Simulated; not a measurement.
# Ge2Rh2Dy, PBE: a self-consistent calculation at fixed positions

Program: an electronic-structure code (development build), plane waves with its own PAW datasets. The cell is a known structure type with other elements put in, then strained and with its atoms displaced. It was generated, and needn't be a real material.

## Input

Lengths are in Å, energies in eV and positions fractional. Keys for the starting density, mixing and convergence are left out.

```yaml
crystal:
  lattice:
    - [0.125938, 4.156228, 0.021721]
    - [4.137091, 0.125938, -0.027372]
    - [2.16568, 2.113971, -5.307317]
  atoms:
    - { symbol: Ge, position: [0.366889, 0.382833, 0.231989] }
    - { symbol: Ge, position: [0.61402, 0.603233, 0.754962] }
    - { symbol: Rh, position: [0.718627, 0.265892, 0.498327] }
    - { symbol: Rh, position: [0.221742, 0.747766, 0.490619] }
    - { symbol: Dy, position: [0.014915, 0.996587, 0.989641] }
kpoints:
  mp_grid: { grid: [5, 5, 4], shift: [0.0, 0.5, 0.0] }
magnetization:
  spin_polarized: false
scf:
  occupations: { method: fermi_dirac }
  lower_state_search: "off"
hamiltonian:
  pseudopotentials: { kind: paw }
  xc: pbe
basis:
  ecutwfc: 420
```

## Result

- Free energy: -32001.6367 eV per cell, -6400.3273 eV per atom (its zero depends on the PAW datasets)
- Energy extrapolated to zero smearing: -32001.2237 eV per cell
- Valence electrons: 82
- k-points at the start of the run: 51
- Spin: not polarised

Electrons near each atom are the smooth valence density's integral over a sphere (radii in Å: Ge 1.40, Rh 1.40, Dy 1.40). The spheres may overlap, only waves up to 11 Å⁻¹ are summed, and the values aren't ionic charges.

| Atom | Electrons |
|---|---|
| Ge 1 | 13.31 |
| Ge 2 | 13.34 |
| Rh 3 | 16.39 |
| Rh 4 | 16.38 |
| Dy 5 | 17.85 |

Long-wave Fourier components of the smooth valence density, as its integral over the cell times exp(-iG·r), in electrons:

| h k l | d, Å | Re | Im |
|---|---|---|---|
| 0 0 1 | 5.304 | -10.6 | 0.15 |
| 1 0 0 | 3.879 | -1.15 | -2.39 |
| 0 1 1 | 3.867 | 1.68 | -0.02 |
| 1 0 1 | 3.851 | -1.97 | -2.18 |
| 0 1 0 | 3.832 | -3.55 | -0.35 |
| 1 1 1 | 3.021 | 10.8 | -1.14 |
| 1 -1 0 | 2.843 | 10.9 | -5.78 |
| 1 0 -1 | 2.706 | 24.0 | -1.54 |
| 0 1 2 | 2.704 | 21.6 | 3.24 |
| 1 0 2 | 2.677 | 23.1 | 2.14 |
| 0 1 -1 | 2.668 | 22.6 | -0.52 |
| 0 0 2 | 2.652 | 12.6 | 1.35 |
| 1 1 2 | 2.627 | 30.6 | 4.80 |
| 1 1 0 | 2.623 | 31.9 | 2.08 |

This state isn't known to be the ground state.
